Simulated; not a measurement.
# IAs4O6K, PBE: a self-consistent calculation at fixed positions

Program: an electronic-structure code (development build), plane waves with its own PAW datasets. The cell is a slab in vacuum. It was generated, and needn't be a real material.

## Input

Lengths are in Å, energies in eV and positions fractional. Keys for the starting density, mixing and convergence are left out.

```yaml
crystal:
  lattice:
    - [5.430213, 0.0, 0.0]
    - [2.706419, 10.537044, 0.0]
    - [0.0, 0.0, 16.562133]
  atoms:
    - { symbol: I, position: [0.924132, 0.98334, 0.053162] }
    - { symbol: As, position: [0.376878, 0.071472, 0.159687] }
    - { symbol: As, position: [0.9145, 0.012511, 0.253276] }
    - { symbol: As, position: [0.567619, 0.737922, 0.056673] }
    - { symbol: As, position: [0.107212, 0.668099, 0.149642] }
    - { symbol: O, position: [0.092798, 0.13091, 0.251672] }
    - { symbol: O, position: [0.316683, 0.246287, 0.122427] }
    - { symbol: O, position: [0.590358, 0.145075, 0.250958] }
    - { symbol: O, position: [0.83953, 0.609326, 0.085592] }
    - { symbol: O, position: [0.18718, 0.519108, 0.212855] }
    - { symbol: O, position: [0.372809, 0.610388, 0.102895] }
    - { symbol: K, position: [0.757144, 0.384825, 0.177084] }
kpoints:
  mp_grid: { grid: [4, 2, 1], shift: [0.0, 0.5, 0.0] }
magnetization:
  spin_polarized: false
scf:
  occupations: { method: fermi_dirac }
  lower_state_search: "off"
hamiltonian:
  pseudopotentials: { kind: paw }
  xc: pbe
basis:
  ecutwfc: 420
```

## Result

- Free energy: -31872.2923 eV per cell, -2656.0244 eV per atom (its zero depends on the PAW datasets)
- Energy extrapolated to zero smearing: -31872.1888 eV per cell
- Valence electrons: 122
- k-points at the start of the run: 4
- Spin: not polarised

Electrons near each atom are the smooth valence density's integral over a sphere (radii in Å: I 1.40, As 1.40, O 0.95, K 1.40). The spheres may overlap, only waves up to 11 Å⁻¹ are summed, and the values aren't ionic charges.

| Atom | Electrons |
|---|---|
| I 1 | 15.01 |
| As 2 | 13.81 |
| As 3 | 14.19 |
| As 4 | 13.97 |
| As 5 | 15.15 |
| O 6 | 5.58 |
| O 7 | 5.40 |
| O 8 | 5.46 |
| O 9 | 5.59 |
| O 10 | 5.47 |
| O 11 | 5.78 |
| K 12 | 7.77 |

Long-wave Fourier components of the smooth valence density, as the integral over the cell of the density times exp(-iG·r), in electrons:

| h k l | d, Å | Re | Im |
|---|---|---|---|
| 0 0 1 | 16.562 | 65.1 | -86.0 |
| 0 1 0 | 10.537 | 21.5 | 8.55 |
| 0 1 1 | 8.890 | 0.82 | 3.11 |
| 0 1 -1 | 8.890 | 8.95 | 33.6 |
| 0 0 2 | 8.281 | -18.4 | -69.6 |
| 0 1 2 | 6.511 | 5.54 | 27.3 |
| 0 1 -2 | 6.511 | -20.4 | 22.5 |
| 0 0 3 | 5.521 | -26.7 | -14.3 |
| 0 2 0 | 5.269 | 16.1 | -37.9 |
| 1 0 0 | 5.260 | 12.0 | -1.32 |
| 1 1 0 | 5.257 | 7.10 | 11.1 |
| 0 2 1 | 5.021 | -29.7 | -31.9 |
| 0 2 -1 | 5.021 | 31.2 | -1.30 |
| 1 0 1 | 5.013 | -5.59 | -10.6 |

This state isn't known to be the ground state.
